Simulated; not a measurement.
# Pd4NdTbAl2, r2SCAN: a self-consistent calculation at fixed positions

Program: an electronic-structure code (development build), plane waves with its own PAW datasets. The cell is a crystal's, with a point defect. It was generated, and needn't be a real material.

## Input

Lengths are in Å, energies in eV and positions fractional. Keys for the starting density, mixing and convergence are left out.

```yaml
crystal:
  lattice:
    - [2.18397, 3.837031, -0.02862]
    - [-2.174625, 3.831636, -0.01474]
    - [-0.027589, -0.04976, 8.586163]
  atoms:
    - { symbol: Pd, position: [0.327643, 0.344855, 0.5753] }
    - { symbol: Pd, position: [0.674344, 0.659874, 0.078498] }
    - { symbol: Pd, position: [0.328863, 0.323587, 0.923595] }
    - { symbol: Pd, position: [0.639867, 0.672169, 0.423576] }
    - { symbol: Nd, position: [0.34546, 0.341875, 0.247201] }
    - { symbol: Tb, position: [0.66347, 0.687943, 0.753044] }
    - { symbol: Al, position: [0.016064, 0.991327, 0.994699] }
    - { symbol: Al, position: [0.990244, 0.00165, 0.506202] }
kpoints:
  mp_grid: { grid: [5, 5, 2], shift: [0.0, 0.5, 0.5] }
magnetization:
  spin_polarized: false
scf:
  occupations: { method: fermi_dirac }
  lower_state_search: standard
hamiltonian:
  pseudopotentials: { kind: paw }
  xc: r2scan
basis:
  ecutwfc: 500
```

## Result

- Free energy: -46324.1357 eV per cell, -5790.5170 eV per atom (its zero depends on the PAW datasets)
- Energy extrapolated to zero smearing: -46323.8713 eV per cell
- Valence electrons: 111
- k-points at the start of the run: 25
- Spin: not polarised

Electrons near each atom are the smooth valence density's integral over a sphere (radii in Å: Pd 1.40, Nd 1.40, Tb 1.40, Al 1.40). The spheres may overlap, only waves up to 11 Å⁻¹ are summed, and the values aren't ionic charges.

| Atom | Electrons |
|---|---|
| Pd 1 | 17.55 |
| Pd 2 | 17.56 |
| Pd 3 | 17.58 |
| Pd 4 | 17.55 |
| Nd 5 | 11.68 |
| Tb 6 | 16.93 |
| Al 7 | 2.27 |
| Al 8 | 2.26 |

Long-wave Fourier components of the smooth valence density, as its integral over the cell times exp(-iG·r), in electrons:

| h k l | d, Å | Re | Im |
|---|---|---|---|
| 0 0 1 | 8.586 | 0.40 | 4.94 |
| 0 0 2 | 4.293 | 12.0 | 0.11 |
| 1 1 0 | 3.834 | -35.6 | -4.29 |
| 1 0 0 | 3.793 | -37.5 | 3.18 |
| 0 1 0 | 3.785 | -35.1 | 5.58 |
| 1 1 -1 | 3.516 | 0.65 | 5.30 |
| 1 1 1 | 3.486 | -6.33 | -5.64 |
| 1 0 -1 | 3.484 | -1.33 | 2.54 |
| 0 1 -1 | 3.464 | -1.90 | -0.59 |
| 0 1 1 | 3.463 | 2.82 | -1.58 |
| 1 0 1 | 3.455 | 5.05 | 0.12 |
| 1 1 -2 | 2.876 | -4.06 | 3.05 |
| 0 0 3 | 2.862 | -1.64 | -5.01 |
| 1 0 -2 | 2.858 | -3.82 | -3.72 |

This state isn't known to be the ground state.
